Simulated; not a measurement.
# FeF6Rb2K, PBE +U: a self-consistent calculation at fixed positions

Program: an electronic-structure code (development build), plane waves with its own PAW datasets. The cell matches entry 1518173 of the Crystallography Open Database, at 0.993 times its volume per atom.

## Input

Lengths are in Å, energies in eV and positions fractional. Keys for the starting density, mixing and convergence are left out.

```yaml
crystal:
  lattice:
    - [0.0, 4.42428942, 4.42428942]
    - [4.42428942, 0.0, 4.42428942]
    - [4.42428942, 4.42428942, 0.0]
  atoms:
    - { symbol: Fe, position: [0.0, 0.0, 0.0] }
    - { symbol: F, position: [0.7843, 0.2157, 0.2157] }
    - { symbol: F, position: [0.2157, 0.7843, 0.2157] }
    - { symbol: F, position: [0.2157, 0.7843, 0.7843] }
    - { symbol: F, position: [0.7843, 0.2157, 0.7843] }
    - { symbol: F, position: [0.2157, 0.2157, 0.7843] }
    - { symbol: F, position: [0.7843, 0.7843, 0.2157] }
    - { symbol: Rb, position: [0.25, 0.25, 0.25] }
    - { symbol: Rb, position: [0.75, 0.75, 0.75] }
    - { symbol: K, position: [0.5, 0.5, 0.5] }
kpoints:
  mp_grid: { grid: [4, 4, 4], shift: [0.0, 0.0, 0.0] }
magnetization:
  spin_polarized: true
scf:
  occupations: { method: fermi_dirac }
hamiltonian:
  pseudopotentials: { kind: paw }
  xc: pbe
  hubbard: { projectors: atomic, sites: [{ species: Fe, l: d, u_eff: 5.87 }] }
basis:
  ecutwfc: 420
```

## Result

- Free energy: -17410.0142 eV per cell, -1741.0014 eV per atom (its zero depends on the PAW datasets)
- Energy extrapolated to zero smearing: -17410.0142 eV per cell
- Valence electrons: 85
- k-points at the start of the run: 8
- Spin: collinear
- Total spin moment of the cell: about 5.0 μB

Electrons near each atom are the smooth valence density's integral over a sphere (radii in Å: Fe 1.40, F 0.96, Rb 1.40, K 1.40). The spheres may overlap, only waves up to 11 Å⁻¹ are summed, and the values aren't ionic charges. The spin moments are the program's own, from other spheres that don't overlap.

| Atom | Electrons | Spin moment, μB |
|---|---|---|
| Fe 1 | 16.27 | 4.01 |
| F 2 | 6.73 | 0.09 |
| F 3 | 6.73 | 0.09 |
| F 4 | 6.73 | 0.09 |
| F 5 | 6.73 | 0.09 |
| F 6 | 6.73 | 0.09 |
| F 7 | 6.73 | 0.09 |
| Rb 8 | 7.44 | 0.00 |
| Rb 9 | 7.44 | 0.00 |
| K 10 | 7.94 | 0.01 |

Eigenvalues of the Hubbard occupation matrices (spin up; spin down):

- Fe 1 3d: 0.99 0.99 1.00 1.00 1.00; 0.11 0.11 0.11 0.33 0.33

Long-wave Fourier components of the smooth valence density, as its integral over the cell times exp(-iG·r), in electrons:

| h k l | d, Å | Re | Im |
|---|---|---|---|
| 0 0 1 | 5.109 | 14.9 | 0.00 |
| 0 1 0 | 5.109 | 14.9 | 0.00 |
| 1 0 0 | 5.109 | 14.9 | 0.00 |
| 1 1 1 | 5.109 | 14.9 | 0.00 |
| 0 1 1 | 4.424 | 21.5 | 0.00 |
| 1 0 1 | 4.424 | 21.5 | 0.00 |
| 1 1 0 | 4.424 | 21.5 | 0.00 |
| 1 2 1 | 3.128 | 16.1 | 0.00 |
| 2 1 1 | 3.128 | 16.1 | 0.00 |
| 0 1 -1 | 3.128 | 16.1 | 0.00 |
| 1 0 -1 | 3.128 | 16.1 | 0.00 |
| 1 1 2 | 3.128 | 16.1 | 0.00 |
| 1 -1 0 | 3.128 | 16.1 | 0.00 |
| 0 1 2 | 2.668 | 4.00 | 0.00 |

This state isn't known to be the ground state.
